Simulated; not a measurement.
# YbB2Ru3, a composed functional: a self-consistent calculation at fixed positions

Program: an electronic-structure code (development build), plane waves with its own PAW datasets. The cell is a known structure type with other elements put in, at an estimated volume. It was generated, and needn't be a real material.

## Input

Lengths are in Å, energies in eV and positions fractional. Keys for the starting density, mixing and convergence are left out.

```yaml
crystal:
  lattice:
    - [5.381086, 0.0, 0.0]
    - [-2.690543, 4.660159, 0.0]
    - [0.0, 0.0, 2.962389]
  atoms:
    - { symbol: Yb, position: [0.0, 0.0, 0.0] }
    - { symbol: B, position: [0.3333, 0.6667, 0.0] }
    - { symbol: B, position: [0.6666, 0.3333, 0.0] }
    - { symbol: Ru, position: [0.5, 0.0, 0.5] }
    - { symbol: Ru, position: [0.5, 0.5, 0.5] }
    - { symbol: Ru, position: [0.0, 0.5, 0.5] }
kpoints:
  mp_grid: { grid: [4, 4, 6], shift: [0.0, 0.0, 0.5] }
magnetization:
  spin_polarized: false
scf:
  occupations: { method: gaussian, width: 0.2763 }
  lower_state_search: "off"
hamiltonian:
  pseudopotentials: { kind: paw }
  xc:
    exchange: { pbe: { weight: 1.0, kappa: 0.855, mu: 0.2161 } }
    correlation: pbesol
basis:
  ecutwfc: 420
```

## Result

- Free energy: -31776.4098 eV per cell, -5296.0683 eV per atom (its zero depends on the PAW datasets)
- Energy extrapolated to zero smearing: -31776.2832 eV per cell
- Valence electrons: 78
- k-points at the start of the run: 21
- Spin: not polarised

Electrons near each atom are the smooth valence density's integral over a sphere (radii in Å: Yb 1.40, B 1.15, Ru 1.40). The spheres may overlap, only waves up to 11 Å⁻¹ are summed, and the values aren't ionic charges.

| Atom | Electrons |
|---|---|
| Yb 1 | 22.21 |
| B 2 | 3.35 |
| B 3 | 3.35 |
| Ru 4 | 15.68 |
| Ru 5 | 15.68 |
| Ru 6 | 15.68 |

Long-wave Fourier components of the smooth valence density, as its integral over the cell times exp(-iG·r), in electrons:

| h k l | d, Å | Re | Im |
|---|---|---|---|
| 0 1 0 | 4.660 | 5.05 | 0.00 |
| 1 0 0 | 4.660 | 5.05 | 0.00 |
| 1 -1 0 | 4.660 | 5.05 | 0.00 |
| 0 0 1 | 2.962 | -9.60 | 0.00 |
| 1 1 0 | 2.691 | 8.78 | 0.00 |
| 1 -2 0 | 2.691 | 8.78 | 0.00 |
| 2 -1 0 | 2.691 | 8.78 | 0.00 |
| 0 1 1 | 2.500 | 21.5 | 0.00 |
| 0 1 -1 | 2.500 | 21.5 | 0.00 |
| 1 0 1 | 2.500 | 21.5 | 0.00 |
| 1 0 -1 | 2.500 | 21.5 | 0.00 |
| 1 -1 1 | 2.500 | 21.5 | 0.00 |
| 1 -1 -1 | 2.500 | 21.5 | 0.00 |
| 0 2 0 | 2.330 | 34.5 | 0.00 |

This state isn't known to be the ground state.
